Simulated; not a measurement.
# Mg2Se6Ir2, PBE: a self-consistent calculation at fixed positions

Program: an electronic-structure code (development build), plane waves with its own PAW datasets. The cell is a known structure type with other elements put in, at an estimated volume. It was generated, and needn't be a real material.

## Input

Lengths are in Å, energies in eV and positions fractional. Keys for the starting density, mixing and convergence are left out.

```yaml
crystal:
  lattice:
    - [6.31458, 0.0, 0.0]
    - [-3.15729, 5.46859, 0.0]
    - [0.0, -3.645723, 6.637339]
  atoms:
    - { symbol: Mg, position: [0.16788, 0.33576, 0.50364] }
    - { symbol: Mg, position: [0.83212, 0.66424, 0.49636] }
    - { symbol: Se, position: [0.41104, 0.15724, 0.24522] }
    - { symbol: Se, position: [0.08798, 0.49902, 0.24522] }
    - { symbol: Se, position: [0.7462, 0.83418, 0.24522] }
    - { symbol: Se, position: [0.58896, 0.84276, 0.75478] }
    - { symbol: Se, position: [0.91202, 0.50098, 0.75478] }
    - { symbol: Se, position: [0.2538, 0.16582, 0.75478] }
    - { symbol: Ir, position: [0.44516, 0.89032, 0.33548] }
    - { symbol: Ir, position: [0.55484, 0.10968, 0.66452] }
kpoints:
  mp_grid: { grid: [4, 4, 3], shift: [0.0, 0.0, 0.5] }
magnetization:
  spin_polarized: true
  magnetic_field: -13.82
scf:
  occupations: { method: fermi_dirac }
hamiltonian:
  pseudopotentials: { kind: paw }
  xc: pbe
basis:
  ecutwfc: 420
```

## Result

- Free energy: -60532.7070 eV per cell, -6053.2707 eV per atom (its zero depends on the PAW datasets)
- Energy extrapolated to zero smearing: -60532.6439 eV per cell
- Valence electrons: 150
- k-points at the start of the run: 26
- Spin: collinear, with every site's spin moment under 0.01 μB

Electrons near each atom are the smooth valence density's integral over a sphere (radii in Å: Mg 1.40, Se 1.40, Ir 1.40). The spheres may overlap, only waves up to 11 Å⁻¹ are summed, and the values aren't ionic charges.

| Atom | Electrons |
|---|---|
| Mg 1 | 9.00 |
| Mg 2 | 9.00 |
| Se 3 | 15.34 |
| Se 4 | 15.34 |
| Se 5 | 15.34 |
| Se 6 | 15.34 |
| Se 7 | 15.34 |
| Se 8 | 15.34 |
| Ir 9 | 17.00 |
| Ir 10 | 17.00 |

Long-wave Fourier components of the smooth valence density, as its integral over the cell times exp(-iG·r), in electrons:

| h k l | d, Å | Re | Im |
|---|---|---|---|
| 0 0 1 | 6.637 | -30.7 | 0.00 |
| 0 1 -1 | 5.273 | -18.5 | 0.00 |
| 1 0 0 | 5.273 | -18.5 | 0.00 |
| 1 -1 0 | 5.273 | -18.5 | 0.00 |
| 1 0 -1 | 4.793 | 13.7 | 0.00 |
| 1 -1 1 | 4.793 | 13.7 | 0.00 |
| 0 1 0 | 4.793 | 13.7 | 0.00 |
| 0 1 -2 | 3.681 | -4.15 | 0.00 |
| 1 0 1 | 3.681 | -4.15 | 0.00 |
| 1 -1 -1 | 3.681 | -4.15 | 0.00 |
| 0 0 2 | 3.319 | -64.5 | 0.00 |
| 1 0 -2 | 3.219 | 11.5 | 0.00 |
| 1 -1 2 | 3.219 | 11.5 | 0.00 |
| 0 1 1 | 3.219 | 11.5 | 0.00 |

This state isn't known to be the ground state.
